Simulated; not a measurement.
# Cd2Pr, PBE: a self-consistent calculation at fixed positions

Program: an electronic-structure code (development build), plane waves with its own PAW datasets. The cell is strained, with displaced atoms. It was generated, and needn't be a real material.

## Input

Lengths are in Å, energies in eV and positions fractional. Keys for the starting density, mixing and convergence are left out.

```yaml
crystal:
  lattice:
    - [5.015528, -0.000412, 0.002048]
    - [-2.50812, 4.348189, 0.002537]
    - [0.001399, 0.002809, 3.430201]
  atoms:
    - { symbol: Cd, position: [0.329342, 0.664259, 0.411102] }
    - { symbol: Cd, position: [0.676712, 0.315419, 0.555185] }
    - { symbol: Pr, position: [0.981164, 0.99899, 0.026163] }
kpoints:
  mp_grid: { grid: [4, 4, 5], shift: [0.0, 0.0, 0.0] }
magnetization:
  spin_polarized: false
scf:
  occupations: { method: fermi_dirac }
  lower_state_search: "off"
hamiltonian:
  pseudopotentials: { kind: paw }
  xc: pbe
basis:
  ecutwfc: 420
```

## Result

- Free energy: -23443.6858 eV per cell, -7814.5619 eV per atom (its zero depends on the PAW datasets)
- Energy extrapolated to zero smearing: -23443.4480 eV per cell
- Valence electrons: 53
- k-points at the start of the run: 42
- Spin: not polarised

Electrons near each atom are the smooth valence density's integral over a sphere (radii in Å: Cd 1.40, Pr 1.40). The spheres may overlap, only waves up to 11 Å⁻¹ are summed, and the values aren't ionic charges.

| Atom | Electrons |
|---|---|
| Cd 1 | 18.83 |
| Cd 2 | 18.83 |
| Pr 3 | 10.46 |

Long-wave Fourier components of the smooth valence density, as its integral over the cell times exp(-iG·r), in electrons:

| h k l | d, Å | Re | Im |
|---|---|---|---|
| 0 1 0 | 4.348 | -6.53 | -0.91 |
| 1 -1 0 | 4.345 | -10.5 | 2.52 |
| 1 0 0 | 4.344 | -6.76 | 1.29 |
| 0 0 1 | 3.430 | -19.6 | -3.88 |
| 0 1 1 | 2.695 | 24.2 | 2.62 |
| 1 0 1 | 2.694 | 5.34 | -0.17 |
| 1 -1 -1 | 2.692 | 8.48 | 0.52 |
| 1 -1 1 | 2.692 | 26.4 | 0.24 |
| 0 1 -1 | 2.691 | 5.16 | 0.79 |
| 1 0 -1 | 2.690 | 24.3 | -1.19 |
| 1 -2 0 | 2.510 | 27.0 | -2.93 |
| 1 1 0 | 2.510 | 27.5 | 1.57 |
| 2 -1 0 | 2.508 | 27.0 | -1.39 |
| 0 2 0 | 2.174 | -8.56 | -1.46 |

This state isn't known to be the ground state.
